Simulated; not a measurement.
# Rh2, PBE: a self-consistent calculation at fixed positions

Program: an electronic-structure code (development build), plane waves with its own PAW datasets. The system is an isolated atom, molecule or cluster in a periodic box.

## Input

Lengths are in Å, energies in eV and positions fractional. Keys for the starting density, mixing and convergence are left out.

```yaml
crystal:
  lattice:
    - [11.144708, 0.0, 0.0]
    - [0.0, 13.059986, 0.0]
    - [0.0, 0.0, 12.012316]
  atoms:
    - { symbol: Rh, position: [0.0194, 0.397268, 0.888428] }
    - { symbol: Rh, position: [0.961149, 0.261392, 0.723862] }
kpoints:
  mp_grid: { grid: [1, 1, 1], shift: [0.0, 0.0, 0.0] }
magnetization:
  spin_polarized: false
scf:
  occupations: { method: fermi_dirac }
  lower_state_search: "off"
hamiltonian:
  pseudopotentials: { kind: paw }
  xc: pbe
basis:
  ecutwfc: 420
```

## Result

- Free energy: -12795.9809 eV per cell, -6397.9904 eV per atom (its zero depends on the PAW datasets)
- Energy extrapolated to zero smearing: -12795.6028 eV per cell
- Valence electrons: 34
- k-points at the start of the run: 1
- Spin: not polarised

Electrons near each atom are the smooth valence density's integral over a sphere (radii in Å: Rh 1.40). The spheres may overlap, only waves up to 11 Å⁻¹ are summed, and the values aren't ionic charges.

| Atom | Electrons |
|---|---|
| Rh 1 | 15.71 |
| Rh 2 | 15.71 |

Long-wave Fourier components of the smooth valence density, as its integral over the cell times exp(-iG·r), in electrons:

| h k l | d, Å | Re | Im |
|---|---|---|---|
| 0 1 0 | 13.060 | -14.4 | -26.5 |
| 0 0 1 | 12.012 | 9.90 | 26.9 |
| 1 0 0 | 11.145 | 32.1 | 1.96 |
| 0 1 1 | 8.841 | 12.5 | -14.3 |
| 0 1 -1 | 8.841 | -31.5 | 4.62 |
| 1 1 0 | 8.478 | -11.1 | -23.7 |
| 1 -1 0 | 8.478 | -16.4 | 26.2 |
| 1 0 1 | 8.170 | 7.00 | 23.3 |
| 1 0 -1 | 8.170 | 12.0 | -27.4 |
| 1 1 1 | 6.926 | 9.50 | -9.59 |
| 1 1 -1 | 6.926 | -30.5 | 2.59 |
| 1 -1 1 | 6.926 | -29.0 | -6.09 |
| 1 -1 -1 | 6.926 | 13.7 | 17.8 |
| 0 2 0 | 6.530 | -10.9 | 16.9 |

This state isn't known to be the ground state.
